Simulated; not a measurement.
# SiVFe2, a composed functional: a self-consistent calculation at fixed positions

Program: an electronic-structure code (development build), plane waves with its own PAW datasets. The cell is a crystal's, with a point defect. It was generated, and needn't be a real material.

## Input

Lengths are in Å, energies in eV and positions fractional. Keys for the starting density, mixing and convergence are left out.

```yaml
crystal:
  lattice:
    - [-0.051088, 2.816251, 2.74483]
    - [2.715828, -0.026345, 2.720087]
    - [2.650111, 2.725791, 0.039372]
  atoms:
    - { symbol: Si, position: [0.488968, 0.511632, 0.51941], spin: 0.0 }
    - { symbol: V, position: [0.260217, 0.225357, 0.258359], spin: 2.0 }
    - { symbol: Fe, position: [0.758939, 0.749815, 0.778571], spin: 4.0 }
    - { symbol: Fe, position: [0.955746, 0.003088, 0.990694], spin: 4.0 }
kpoints:
  mp_grid: { grid: [6, 6, 6], shift: [0, 0, 0] }
magnetization:
  spin_polarized: true
scf:
  occupations: { method: fermi_dirac, width: 0.0321 }
hamiltonian:
  pseudopotentials: { kind: paw }
  xc: { preset: r2scan0, exx: 0.064 }
basis:
  ecutwfc: 500
```

## Result

- Free energy: -12525.4423 eV per cell, -3131.3606 eV per atom (its zero depends on the PAW datasets)
- Energy extrapolated to zero smearing: -12525.4411 eV per cell
- Valence electrons: 49
- k-points at the start of the run: 112
- Spin: collinear
- Total spin moment of the cell: about 2.7 μB

Electrons near each atom are the smooth valence density's integral over a sphere (radii in Å: Si 1.40, V 1.40, Fe 1.40). The spheres may overlap, only waves up to 11 Å⁻¹ are summed, and the values aren't ionic charges. The spin moments are the program's own, from other spheres that don't overlap.

| Atom | Electrons | Spin moment, μB |
|---|---|---|
| Si 1 | 4.42 | -0.02 |
| V 2 | 13.24 | -1.05 |
| Fe 3 | 16.82 | 1.66 |
| Fe 4 | 16.76 | 2.37 |

Long-wave Fourier components of the smooth valence density, as the integral over the cell of the density times exp(-iG·r), in electrons:

| h k l | d, Å | Re | Im |
|---|---|---|---|
| 1 0 0 | 3.220 | 10.2 | 6.33 |
| 0 1 0 | 3.183 | 11.9 | 3.10 |
| 1 1 1 | 3.142 | 6.82 | 1.05 |
| 0 0 1 | 3.083 | 12.1 | 3.78 |
| 1 0 1 | 2.782 | -7.36 | 7.12 |
| 1 1 0 | 2.712 | -7.32 | 2.66 |
| 0 1 1 | 2.707 | -6.80 | 1.38 |
| 1 -1 0 | 1.983 | 21.7 | 0.75 |
| 2 1 1 | 1.965 | 20.2 | 2.12 |
| 1 2 1 | 1.922 | 20.7 | 1.54 |
| 0 1 -1 | 1.919 | 21.1 | 1.91 |
| 1 0 -1 | 1.910 | 21.0 | 2.65 |
| 1 1 2 | 1.900 | 19.9 | -0.34 |
| 2 0 1 | 1.700 | 4.68 | 1.87 |

This state isn't known to be the ground state.
